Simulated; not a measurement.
# ScF6Cd2K, r2SCAN: a self-consistent calculation at fixed positions

Program: an electronic-structure code (development build), plane waves with its own PAW datasets. The cell is a known structure type with other elements put in, at an estimated volume. It was generated, and needn't be a real material.

## Input

Lengths are in Å, energies in eV and positions fractional. Keys for the starting density, mixing and convergence are left out.

```yaml
crystal:
  lattice:
    - [0.0, 5.880964, 0.0]
    - [5.880964, 0.0, 0.0]
    - [2.940482, 2.940482, -4.164528]
  atoms:
    - { symbol: Sc, position: [0.0, 0.0, 0.0] }
    - { symbol: F, position: [0.221, 0.221, 0.558] }
    - { symbol: F, position: [0.779, 0.779, 0.442] }
    - { symbol: F, position: [0.243, 0.196, 0.0] }
    - { symbol: F, position: [0.196, 0.757, 0.0] }
    - { symbol: F, position: [0.757, 0.804, 0.0] }
    - { symbol: F, position: [0.804, 0.243, 0.0] }
    - { symbol: Cd, position: [0.25, 0.75, 0.5] }
    - { symbol: Cd, position: [0.75, 0.25, 0.5] }
    - { symbol: K, position: [0.5, 0.5, 0.0] }
kpoints:
  mp_grid: { grid: [4, 4, 4], shift: [0.0, 0.0, 0.5] }
magnetization:
  spin_polarized: false
scf:
  occupations: { method: cold, width: 0.0176 }
  lower_state_search: "off"
hamiltonian:
  pseudopotentials: { kind: paw }
  xc: r2scan
basis:
  ecutwfc: 500
```

## Result

- Free energy: -25085.2216 eV per cell, -2508.5222 eV per atom (its zero depends on the PAW datasets)
- Energy extrapolated to zero smearing: -25085.2212 eV per cell
- Valence electrons: 102
- k-points at the start of the run: 12
- Spin: not polarised

Electrons near each atom are the smooth valence density's integral over a sphere (radii in Å: Sc 1.40, F 0.96, Cd 1.40, K 1.40). The spheres may overlap, only waves up to 11 Å⁻¹ are summed, and the values aren't ionic charges.

| Atom | Electrons |
|---|---|
| Sc 1 | 12.05 |
| F 2 | 6.80 |
| F 3 | 6.80 |
| F 4 | 6.81 |
| F 5 | 6.81 |
| F 6 | 6.81 |
| F 7 | 6.81 |
| Cd 8 | 18.39 |
| Cd 9 | 18.39 |
| K 10 | 8.11 |

Long-wave Fourier components of the smooth valence density, as its integral over the cell times exp(-iG·r), in electrons:

| h k l | d, Å | Re | Im |
|---|---|---|---|
| 0 1 0 | 4.804 | 8.68 | 0.00 |
| 0 1 1 | 4.804 | 8.68 | 0.00 |
| 1 0 0 | 4.804 | 8.68 | 0.00 |
| 1 0 1 | 4.804 | 8.68 | 0.00 |
| 0 0 1 | 4.165 | -4.06 | 0.00 |
| 1 1 1 | 4.159 | -4.51 | 0.00 |
| 1 -1 0 | 4.159 | -4.51 | 0.00 |
| 1 1 0 | 2.943 | 27.9 | 0.00 |
| 1 1 2 | 2.943 | 27.9 | 0.00 |
| 1 -1 1 | 2.943 | 27.9 | 0.00 |
| 1 -1 -1 | 2.943 | 27.9 | 0.00 |
| 0 2 1 | 2.941 | 29.3 | 0.00 |
| 2 0 1 | 2.941 | 29.3 | 0.00 |
| 0 1 2 | 2.511 | -0.24 | 0.00 |

This state isn't known to be the ground state.
